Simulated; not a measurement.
# HgAs2O6, r2SCAN: a self-consistent calculation at fixed positions

Program: an electronic-structure code (development build), plane waves with its own PAW datasets. The cell matches entry 8101392 of the Crystallography Open Database, at 0.971 times its volume per atom.

## Input

Lengths are in Å, energies in eV and positions fractional. Keys for the starting density, mixing and convergence are left out.

```yaml
crystal:
  lattice:
    - [4.802016, 0.0, 0.0]
    - [-2.401008, 4.158672, 0.0]
    - [0.0, 0.0, 4.935774]
  atoms:
    - { symbol: Hg, position: [0.0, 0.0, 0.0] }
    - { symbol: As, position: [0.3333, 0.6667, 0.5] }
    - { symbol: As, position: [0.6667, 0.3333, 0.5] }
    - { symbol: O, position: [0.38, 0.0, 0.2955] }
    - { symbol: O, position: [0.0, 0.38, 0.2955] }
    - { symbol: O, position: [0.62, 0.62, 0.2955] }
    - { symbol: O, position: [0.0, 0.62, 0.7045] }
    - { symbol: O, position: [0.62, 0.0, 0.7045] }
    - { symbol: O, position: [0.38, 0.38, 0.7045] }
kpoints:
  mp_grid: { grid: [4, 4, 4], shift: [0.0, 0.0, 0.5] }
magnetization:
  spin_polarized: false
scf:
  occupations: { method: methfessel_paxton, width: 0.0191 }
  lower_state_search: "off"
hamiltonian:
  pseudopotentials: { kind: paw }
  xc: r2scan
basis:
  ecutwfc: 500
```

## Result

- Free energy: -26962.9749 eV per cell, -2995.8861 eV per atom (its zero depends on the PAW datasets)
- Energy extrapolated to zero smearing: -26962.9749 eV per cell
- Valence electrons: 86
- k-points at the start of the run: 20
- Spin: not polarised

Electrons near each atom are the smooth valence density's integral over a sphere (radii in Å: Hg 1.40, As 1.40, O 0.95). The spheres may overlap, only waves up to 11 Å⁻¹ are summed, and the values aren't ionic charges.

| Atom | Electrons |
|---|---|
| Hg 1 | 18.42 |
| As 2 | 16.62 |
| As 3 | 16.62 |
| O 4 | 5.86 |
| O 5 | 5.86 |
| O 6 | 5.86 |
| O 7 | 5.86 |
| O 8 | 5.86 |
| O 9 | 5.86 |

Long-wave Fourier components of the smooth valence density, as its integral over the cell times exp(-iG·r), in electrons:

| h k l | d, Å | Re | Im |
|---|---|---|---|
| 0 0 1 | 4.936 | -17.4 | 0.00 |
| 1 0 0 | 4.159 | -0.98 | 0.00 |
| 0 1 0 | 4.159 | -0.98 | 0.00 |
| 1 -1 0 | 4.159 | -0.99 | 0.00 |
| 0 1 1 | 3.180 | 24.3 | 0.00 |
| 0 1 -1 | 3.180 | 24.3 | 0.00 |
| 1 0 1 | 3.180 | 24.3 | 0.00 |
| 1 0 -1 | 3.180 | 24.3 | 0.00 |
| 1 -1 1 | 3.180 | 24.3 | 0.00 |
| 1 -1 -1 | 3.180 | 24.3 | 0.00 |
| 0 0 2 | 2.468 | 8.25 | 0.00 |
| 1 1 0 | 2.401 | 16.3 | 0.00 |
| 1 -2 0 | 2.401 | 16.3 | 0.00 |
| 2 -1 0 | 2.401 | 16.3 | 0.00 |

This state isn't known to be the ground state.
